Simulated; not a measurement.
# Yb2C2N6H6, r2SCAN: a self-consistent calculation at fixed positions

Program: an electronic-structure code (development build), plane waves with its own PAW datasets. The cell is strained, with displaced atoms. It was generated, and needn't be a real material.

## Input

Lengths are in Å, energies in eV and positions fractional. Keys for the starting density, mixing and convergence are left out.

```yaml
crystal:
  lattice:
    - [2.563421, 4.645853, 0.010701]
    - [-2.575948, 4.65308, 0.037932]
    - [-0.034535, 0.03561, 6.648877]
  atoms:
    - { symbol: Yb, position: [0.006657, 0.992447, 0.990535] }
    - { symbol: Yb, position: [0.988775, 0.988965, 0.493876] }
    - { symbol: C, position: [0.33073, 0.332022, 0.248369] }
    - { symbol: C, position: [0.665134, 0.672026, 0.751936] }
    - { symbol: "N", position: [0.316459, 0.071533, 0.270248] }
    - { symbol: "N", position: [0.922837, 0.405576, 0.745843] }
    - { symbol: "N", position: [0.607035, 0.305937, 0.252582] }
    - { symbol: "N", position: [0.7037, 0.921068, 0.755064] }
    - { symbol: "N", position: [0.078169, 0.603561, 0.238519] }
    - { symbol: "N", position: [0.400457, 0.682238, 0.750527] }
    - { symbol: H, position: [0.52585, 0.908059, 0.244985] }
    - { symbol: H, position: [0.091989, 0.433671, 0.757309] }
    - { symbol: H, position: [0.572735, 0.525488, 0.236471] }
    - { symbol: H, position: [0.469836, 0.100751, 0.743038] }
    - { symbol: H, position: [0.914355, 0.558603, 0.247232] }
    - { symbol: H, position: [0.429052, 0.465957, 0.752539] }
kpoints:
  mp_grid: { grid: [4, 4, 3], shift: [0.5, 0.5, 0.0] }
magnetization:
  spin_polarized: false
scf:
  occupations: { method: fermi_dirac }
  lower_state_search: standard
hamiltonian:
  pseudopotentials: { kind: paw }
  xc: r2scan
basis:
  ecutwfc: 500
```

## Result

- Free energy: -30527.9706 eV per cell, -1907.9982 eV per atom (its zero depends on the PAW datasets)
- Energy extrapolated to zero smearing: -30527.9287 eV per cell
- Valence electrons: 92
- k-points at the start of the run: 24
- Spin: not polarised

Electrons near each atom are the smooth valence density's integral over a sphere (radii in Å: Yb 1.40, C 1.06, N 1.02, H 0.66). The spheres may overlap, only waves up to 11 Å⁻¹ are summed, and the values aren't ionic charges.

| Atom | Electrons |
|---|---|
| Yb 1 | 22.11 |
| Yb 2 | 22.12 |
| C 3 | 4.94 |
| C 4 | 4.96 |
| N 5 | 5.33 |
| N 6 | 5.46 |
| N 7 | 5.31 |
| N 8 | 5.25 |
| N 9 | 5.45 |
| N 10 | 5.35 |
| H 11 | 1.02 |
| H 12 | 1.04 |
| H 13 | 0.86 |
| H 14 | 0.86 |
| H 15 | 0.98 |
| H 16 | 0.87 |

Long-wave Fourier components of the smooth valence density, as its integral over the cell times exp(-iG·r), in electrons:

| h k l | d, Å | Re | Im |
|---|---|---|---|
| 0 0 1 | 6.648 | -0.12 | 0.50 |
| 1 1 0 | 4.649 | 32.4 | 3.39 |
| 0 1 0 | 4.503 | 32.7 | 2.47 |
| 1 0 0 | 4.493 | 33.0 | 0.81 |
| 1 1 1 | 3.829 | 9.30 | -1.35 |
| 1 1 -1 | 3.791 | -8.56 | -2.17 |
| 0 1 1 | 3.753 | -10.1 | 0.17 |
| 1 0 -1 | 3.729 | 9.63 | -2.39 |
| 1 0 1 | 3.716 | -8.88 | -0.97 |
| 0 1 -1 | 3.704 | 8.74 | 0.27 |
| 0 0 2 | 3.324 | 4.32 | 3.88 |
| 1 1 2 | 2.718 | 36.1 | 4.51 |
| 0 1 2 | 2.693 | 35.7 | 5.98 |
| 1 1 -2 | 2.691 | 35.0 | -0.79 |

This state isn't known to be the ground state.
